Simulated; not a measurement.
# TiSe2, r2SCAN: a self-consistent calculation at fixed positions

Program: an electronic-structure code (development build), plane waves with its own PAW datasets. The cell is a known structure type with other elements put in, at an estimated volume. It was generated, and needn't be a real material.

## Input

Lengths are in Å, energies in eV and positions fractional. Keys for the starting density, mixing and convergence are left out.

```yaml
crystal:
  lattice:
    - [3.479479, 0.0, 0.0]
    - [-1.739739, 3.013319, 0.0]
    - [0.0, 0.0, 5.986141]
  atoms:
    - { symbol: Ti, position: [0.0, 0.0, 0.0] }
    - { symbol: Se, position: [0.6667, 0.3333, 0.2628] }
    - { symbol: Se, position: [0.3333, 0.6667, 0.7372] }
kpoints:
  mp_grid: { grid: [6, 6, 3], shift: [0.0, 0.0, 0.0] }
magnetization:
  spin_polarized: false
scf:
  occupations: { method: fermi_dirac }
  lower_state_search: "off"
hamiltonian:
  pseudopotentials: { kind: paw }
  xc: r2scan
basis:
  ecutwfc: 500
```

## Result

- Free energy: -13464.4560 eV per cell, -4488.1520 eV per atom (its zero depends on the PAW datasets)
- Energy extrapolated to zero smearing: -13464.4413 eV per cell
- Valence electrons: 44
- k-points at the start of the run: 34
- Spin: not polarised

Electrons near each atom are the smooth valence density's integral over a sphere (radii in Å: Ti 1.40, Se 1.40). The spheres may overlap, only waves up to 11 Å⁻¹ are summed, and the values aren't ionic charges.

| Atom | Electrons |
|---|---|
| Ti 1 | 10.99 |
| Se 2 | 15.08 |
| Se 3 | 15.08 |

Long-wave Fourier components of the smooth valence density, as its integral over the cell times exp(-iG·r), in electrons:

| h k l | d, Å | Re | Im |
|---|---|---|---|
| 0 0 1 | 5.986 | 7.94 | 0.00 |
| 0 1 0 | 3.013 | -3.69 | 0.00 |
| 1 0 0 | 3.013 | -3.69 | 0.00 |
| 1 -1 0 | 3.013 | -3.70 | 0.00 |
| 0 0 2 | 2.993 | -14.3 | 0.00 |
| 0 1 1 | 2.692 | -10.1 | 0.00 |
| 0 1 -1 | 2.692 | 24.8 | 0.00 |
| 1 0 1 | 2.692 | 24.8 | 0.00 |
| 1 0 -1 | 2.692 | -10.1 | 0.00 |
| 1 -1 1 | 2.692 | -10.1 | 0.00 |
| 1 -1 -1 | 2.692 | 24.8 | 0.00 |
| 0 1 2 | 2.123 | 15.5 | 0.00 |
| 0 1 -2 | 2.123 | 11.1 | 0.00 |
| 1 0 2 | 2.123 | 11.1 | 0.00 |

This state isn't known to be the ground state.
